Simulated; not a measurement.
# CdI2, PBE: a self-consistent calculation at fixed positions

Program: an electronic-structure code (development build), plane waves with its own PAW datasets. The cell is a known structure type with other elements put in, at an estimated volume. It was generated, and needn't be a real material.

## Input

Lengths are in Å, energies in eV and positions fractional. Keys for the starting density, mixing and convergence are left out.

```yaml
crystal:
  lattice:
    - [1.353356, -4.161502, 0.0]
    - [0.0, 2.300811, -3.722361]
    - [7.074874, 0.0, 0.0]
  atoms:
    - { symbol: Cd, position: [0.0, 0.0, 0.0] }
    - { symbol: I, position: [0.5, 0.75, 0.75] }
    - { symbol: I, position: [0.5, 0.25, 0.25] }
kpoints:
  mp_grid: { grid: [5, 5, 3], shift: [0.5, 0.0, 0.5] }
magnetization:
  spin_polarized: false
scf:
  occupations: { method: fermi_dirac }
  lower_state_search: "off"
hamiltonian:
  pseudopotentials: { kind: paw }
  xc: pbe
basis:
  ecutwfc: 420
```

## Result

- Free energy: -23281.9848 eV per cell, -7760.6616 eV per atom (its zero depends on the PAW datasets)
- Energy extrapolated to zero smearing: -23281.9848 eV per cell
- Valence electrons: 54
- k-points at the start of the run: 24
- Spin: not polarised

Electrons near each atom are the smooth valence density's integral over a sphere (radii in Å: Cd 1.40, I 1.40). The spheres may overlap, only waves up to 11 Å⁻¹ are summed, and the values aren't ionic charges.

| Atom | Electrons |
|---|---|
| Cd 1 | 18.55 |
| I 2 | 15.09 |
| I 3 | 15.09 |

Long-wave Fourier components of the smooth valence density, as its integral over the cell times exp(-iG·r), in electrons:

| h k l | d, Å | Re | Im |
|---|---|---|---|
| 0 0 1 | 6.608 | 18.1 | 0.00 |
| 1 0 1 | 3.722 | 15.1 | 0.00 |
| 1 -1 0 | 3.722 | 15.1 | 0.00 |
| 0 1 0 | 3.722 | 15.1 | 0.00 |
| 1 0 0 | 3.540 | -8.24 | 0.00 |
| 1 -1 1 | 3.540 | -8.24 | 0.00 |
| 0 1 1 | 3.540 | -8.24 | 0.00 |
| 0 0 2 | 3.304 | -7.58 | 0.00 |
| 0 1 -1 | 3.010 | 33.7 | 0.00 |
| 1 0 2 | 3.010 | 33.7 | 0.00 |
| 1 -1 -1 | 3.010 | 33.7 | 0.00 |
| 1 0 -1 | 2.740 | 12.5 | 0.00 |
| 0 1 2 | 2.740 | 12.5 | 0.00 |
| 1 -1 2 | 2.740 | 12.5 | 0.00 |

This state isn't known to be the ground state.
